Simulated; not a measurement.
# Si2Ni2Ho, r2SCAN: a self-consistent calculation at fixed positions

Program: an electronic-structure code (development build), plane waves with its own PAW datasets. The cell is a known structure type with other elements put in, at an estimated volume. It was generated, and needn't be a real material.

## Input

Lengths are in Å, energies in eV and positions fractional. Keys for the starting density, mixing and convergence are left out.

```yaml
crystal:
  lattice:
    - [0.0, 3.993587, 0.0]
    - [3.993587, 0.0, 0.0]
    - [1.996793, 1.996793, -4.795367]
  atoms:
    - { symbol: Si, position: [0.375, 0.375, 0.25] }
    - { symbol: Si, position: [0.625, 0.625, 0.75] }
    - { symbol: Ni, position: [0.75, 0.25, 0.5] }
    - { symbol: Ni, position: [0.25, 0.75, 0.5] }
    - { symbol: Ho, position: [0.0, 0.0, 0.0] }
kpoints:
  mp_grid: { grid: [5, 5, 4], shift: [0.5, 0.5, 0.5] }
magnetization:
  spin_polarized: false
scf:
  occupations: { method: fermi_dirac }
hamiltonian:
  pseudopotentials: { kind: paw }
  xc: r2scan
basis:
  ecutwfc: 500
```

## Result

- Free energy: -24300.6908 eV per cell, -4860.1382 eV per atom (its zero depends on the PAW datasets)
- Energy extrapolated to zero smearing: -24300.4683 eV per cell
- Valence electrons: 65
- k-points at the start of the run: 50 (the crystal's symmetry wasn't imposed)
- Spin: not polarised

Electrons near each atom are the smooth valence density's integral over a sphere (radii in Å: Si 1.40, Ni 1.38, Ho 1.40). The spheres may overlap, only waves up to 11 Å⁻¹ are summed, and the values aren't ionic charges.

| Atom | Electrons |
|---|---|
| Si 1 | 3.71 |
| Si 2 | 3.71 |
| Ni 3 | 17.93 |
| Ni 4 | 17.93 |
| Ho 5 | 18.93 |

Long-wave Fourier components of the smooth valence density, as its integral over the cell times exp(-iG·r), in electrons:

| h k l | d, Å | Re | Im |
|---|---|---|---|
| 0 0 1 | 4.795 | -14.8 | 0.00 |
| 0 1 0 | 3.687 | 12.9 | 0.00 |
| 1 0 0 | 3.687 | 12.9 | 0.00 |
| 0 1 1 | 3.687 | 12.9 | 0.00 |
| 1 0 1 | 3.687 | 12.9 | 0.00 |
| 1 -1 0 | 2.824 | -11.8 | 0.00 |
| 1 1 1 | 2.824 | -11.8 | 0.00 |
| 0 1 -1 | 2.496 | 12.5 | 0.00 |
| 1 0 -1 | 2.496 | 12.5 | 0.00 |
| 0 1 2 | 2.496 | 12.5 | 0.00 |
| 1 0 2 | 2.496 | 12.5 | 0.00 |
| 1 1 0 | 2.433 | 35.7 | 0.00 |
| 1 -1 1 | 2.433 | 35.7 | 0.00 |
| 1 -1 -1 | 2.433 | 35.7 | 0.00 |

This state isn't known to be the ground state.
